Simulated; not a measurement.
# Ag2Tb2F12, a composed functional: a self-consistent calculation at fixed positions

Program: an electronic-structure code (development build), plane waves with its own PAW datasets. The cell is a known structure type with other elements put in, then strained and with its atoms displaced. It was generated, and needn't be a real material.

## Input

Lengths are in Å, energies in eV and positions fractional. Keys for the starting density, mixing and convergence are left out.

```yaml
crystal:
  lattice:
    - [5.136256, -0.022194, -0.153225]
    - [-0.022194, 5.182429, 0.039652]
    - [-0.227267, 0.058813, 7.763741]
  atoms:
    - { symbol: Ag, position: [0.001538, 0.002913, 0.500293] }
    - { symbol: Ag, position: [0.001554, 0.996456, 0.001614] }
    - { symbol: Tb, position: [0.489689, 0.502429, 0.752127] }
    - { symbol: Tb, position: [0.506238, 0.497039, 0.248477] }
    - { symbol: F, position: [0.196366, 0.265195, 0.315469] }
    - { symbol: F, position: [0.742574, 0.204268, 0.821852] }
    - { symbol: F, position: [0.800512, 0.739863, 0.325678] }
    - { symbol: F, position: [0.258393, 0.804316, 0.822481] }
    - { symbol: F, position: [0.798018, 0.744549, 0.67876] }
    - { symbol: F, position: [0.2608, 0.799182, 0.177419] }
    - { symbol: F, position: [0.204693, 0.258285, 0.67801] }
    - { symbol: F, position: [0.736187, 0.195766, 0.173546] }
    - { symbol: F, position: [0.354847, 0.69421, 0.500892] }
    - { symbol: F, position: [0.318758, 0.348417, 0.998891] }
    - { symbol: F, position: [0.654728, 0.310785, 0.500357] }
    - { symbol: F, position: [0.694139, 0.658406, 0.995806] }
kpoints:
  mp_grid: { grid: [4, 4, 3], shift: [0.0, 0.5, 0.5] }
magnetization:
  spin_polarized: false
scf:
  occupations: { method: fermi_dirac }
  lower_state_search: "off"
hamiltonian:
  pseudopotentials: { kind: paw }
  xc: { exchange: b88, correlation: pbe }
basis:
  ecutwfc: 420
```

## Result

- Free energy: -44876.3148 eV per cell, -2804.7697 eV per atom (its zero depends on the PAW datasets)
- Energy extrapolated to zero smearing: -44875.5551 eV per cell
- Valence electrons: 160
- k-points at the start of the run: 24
- Spin: not polarised

Electrons near each atom are the smooth valence density's integral over a sphere (radii in Å: Ag 1.40, Tb 1.40, F 0.96). The spheres may overlap, only waves up to 11 Å⁻¹ are summed, and the values aren't ionic charges.

| Atom | Electrons |
|---|---|
| Ag 1 | 17.73 |
| Ag 2 | 17.75 |
| Tb 3 | 17.20 |
| Tb 4 | 17.18 |
| F 5 | 6.68 |
| F 6 | 6.69 |
| F 7 | 6.70 |
| F 8 | 6.68 |
| F 9 | 6.67 |
| F 10 | 6.70 |
| F 11 | 6.72 |
| F 12 | 6.68 |
| F 13 | 6.67 |
| F 14 | 6.69 |
| F 15 | 6.67 |
| F 16 | 6.68 |

Long-wave Fourier components of the smooth valence density, as its integral over the cell times exp(-iG·r), in electrons:

| h k l | d, Å | Re | Im |
|---|---|---|---|
| 0 0 1 | 7.753 | 0.73 | 0.20 |
| 0 1 0 | 5.182 | -3.97 | 0.23 |
| 1 0 0 | 5.130 | -4.85 | -0.25 |
| 1 0 -1 | 4.399 | -2.93 | 0.03 |
| 0 1 1 | 4.338 | 0.67 | 0.29 |
| 0 1 -1 | 4.279 | 1.88 | 0.14 |
| 1 0 1 | 4.166 | -0.59 | -0.53 |
| 0 0 2 | 3.876 | -3.62 | -0.26 |
| 1 -1 0 | 3.660 | 58.5 | -0.09 |
| 1 1 0 | 3.631 | 57.9 | 0.26 |
| 1 -1 -1 | 3.379 | -0.20 | -1.15 |
| 1 1 -1 | 3.329 | 2.35 | 1.22 |
| 1 1 1 | 3.249 | 1.49 | 1.32 |
| 1 -1 1 | 3.245 | -2.35 | -0.64 |

This state isn't known to be the ground state.
